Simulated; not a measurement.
# Rh2C2Br6, RPBE: a self-consistent calculation at fixed positions

Program: an electronic-structure code (development build), plane waves with its own PAW datasets. The cell is a known structure type with other elements put in, at an estimated volume. It was generated, and needn't be a real material.

## Input

Lengths are in Å, energies in eV and positions fractional. Keys for the starting density, mixing and convergence are left out.

```yaml
crystal:
  lattice:
    - [6.65730878, 0.0, 0.0]
    - [-3.32865389, 5.76540147, 0.0]
    - [0.0, -3.84359664, 7.16257593]
  atoms:
    - { symbol: Rh, position: [0.0, 0.0, 0.0] }
    - { symbol: Rh, position: [0.5, 0.0, 0.5] }
    - { symbol: C, position: [0.25, 0.5, 0.75] }
    - { symbol: C, position: [0.75, 0.5, 0.25] }
    - { symbol: Br, position: [0.5181, 0.5, 0.75] }
    - { symbol: Br, position: [0.25, 0.7681, 0.75] }
    - { symbol: Br, position: [0.9819, 0.2319, 0.75] }
    - { symbol: Br, position: [0.4819, 0.5, 0.25] }
    - { symbol: Br, position: [0.75, 0.2319, 0.25] }
    - { symbol: Br, position: [0.0181, 0.7681, 0.25] }
kpoints:
  mp_grid: { grid: [3, 4, 3], shift: [0.5, 0.5, 0.0] }
magnetization:
  spin_polarized: false
scf:
  occupations: { method: cold, width: 0.2891 }
  lower_state_search: "off"
hamiltonian:
  pseudopotentials: { kind: paw }
  xc: rpbe
basis:
  ecutwfc: 420
```

## Result

- Free energy: -30049.8335 eV per cell, -3004.9833 eV per atom (its zero depends on the PAW datasets)
- Energy extrapolated to zero smearing: -30049.9286 eV per cell
- Valence electrons: 84
- k-points at the start of the run: 18
- Spin: not polarised

Electrons near each atom are the smooth valence density's integral over a sphere (radii in Å: Rh 1.40, C 1.06, Br 1.40). The spheres may overlap, only waves up to 11 Å⁻¹ are summed, and the values aren't ionic charges.

| Atom | Electrons |
|---|---|
| Rh 1 | 15.82 |
| Rh 2 | 15.82 |
| C 3 | 4.27 |
| C 4 | 4.27 |
| Br 5 | 6.34 |
| Br 6 | 6.34 |
| Br 7 | 6.34 |
| Br 8 | 6.34 |
| Br 9 | 6.34 |
| Br 10 | 6.34 |

Long-wave Fourier components of the smooth valence density, as its integral over the cell times exp(-iG·r), in electrons:

| h k l | d, Å | Re | Im |
|---|---|---|---|
| 0 1 0 | 5.080 | 14.4 | 0.00 |
| 1 0 -1 | 5.080 | 14.4 | 0.00 |
| 1 -1 1 | 5.080 | 14.4 | 0.00 |
| 0 1 -2 | 3.930 | 37.7 | 0.00 |
| 1 0 1 | 3.930 | 37.7 | 0.00 |
| 1 -1 -1 | 3.930 | 37.7 | 0.00 |
| 0 0 2 | 3.581 | -2.39 | 0.00 |
| 1 1 -1 | 3.329 | 20.4 | 0.00 |
| 1 -2 1 | 3.329 | 20.4 | 0.00 |
| 2 -1 0 | 3.329 | 20.4 | 0.00 |
| 1 1 -2 | 3.019 | -12.4 | 0.00 |
| 1 1 0 | 3.019 | 12.4 | 0.00 |
| 1 -2 0 | 3.019 | -12.4 | 0.00 |
| 1 -2 2 | 3.019 | 12.4 | 0.00 |

This state isn't known to be the ground state.
